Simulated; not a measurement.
# B2S2Zr2, r2SCAN: a self-consistent calculation at fixed positions

Program: an electronic-structure code (development build), plane waves with its own PAW datasets. The cell is a known structure type with other elements put in, at an estimated volume. It was generated, and needn't be a real material.

## Input

Lengths are in Å, energies in eV and positions fractional. Keys for the starting density, mixing and convergence are left out.

```yaml
crystal:
  lattice:
    - [3.343101, 0.0, 0.0]
    - [0.0, 3.343101, 0.0]
    - [0.0, 0.0, 7.71201]
  atoms:
    - { symbol: B, position: [0.0, 0.0, 0.0] }
    - { symbol: B, position: [0.5, 0.5, 0.0] }
    - { symbol: S, position: [0.5, 0.0, 0.6219] }
    - { symbol: S, position: [0.0, 0.5, 0.3781] }
    - { symbol: Zr, position: [0.5, 0.0, 0.2574] }
    - { symbol: Zr, position: [0.0, 0.5, 0.7426] }
kpoints:
  mp_grid: { grid: [5, 5, 3], shift: [0.5, 0.5, 0.5] }
magnetization:
  spin_polarized: false
scf:
  occupations: { method: fermi_dirac, width: 0.1382 }
  lower_state_search: "off"
hamiltonian:
  pseudopotentials: { kind: paw }
  xc: r2scan
basis:
  ecutwfc: 500
```

## Result

- Free energy: -10519.1465 eV per cell, -1753.1911 eV per atom (its zero depends on the PAW datasets)
- Energy extrapolated to zero smearing: -10519.0736 eV per cell
- Valence electrons: 42
- k-points at the start of the run: 12
- Spin: not polarised

Electrons near each atom are the smooth valence density's integral over a sphere (radii in Å: B 1.15, S 1.32, Zr 1.40). The spheres may overlap, only waves up to 11 Å⁻¹ are summed, and the values aren't ionic charges.

| Atom | Electrons |
|---|---|
| B 1 | 2.47 |
| B 2 | 2.47 |
| S 3 | 5.67 |
| S 4 | 5.67 |
| Zr 5 | 10.21 |
| Zr 6 | 10.21 |

Long-wave Fourier components of the smooth valence density, as its integral over the cell times exp(-iG·r), in electrons:

| h k l | d, Å | Re | Im |
|---|---|---|---|
| 0 0 1 | 7.712 | -3.22 | 0.00 |
| 0 0 2 | 3.856 | -11.1 | 0.00 |
| 0 1 1 | 3.067 | 0.00 | -8.24 |
| 0 1 -1 | 3.067 | 0.00 | 8.24 |
| 1 0 1 | 3.067 | 0.00 | 8.24 |
| 1 0 -1 | 3.067 | 0.00 | -8.24 |
| 0 0 3 | 2.571 | 5.68 | 0.00 |
| 0 1 2 | 2.526 | 0.00 | -2.84 |
| 0 1 -2 | 2.526 | 0.00 | 2.84 |
| 1 0 2 | 2.526 | 0.00 | 2.84 |
| 1 0 -2 | 2.526 | 0.00 | -2.84 |
| 1 1 0 | 2.364 | -9.97 | 0.00 |
| 1 -1 0 | 2.364 | -9.97 | 0.00 |
| 1 1 1 | 2.260 | 3.74 | 0.00 |

This state isn't known to be the ground state.
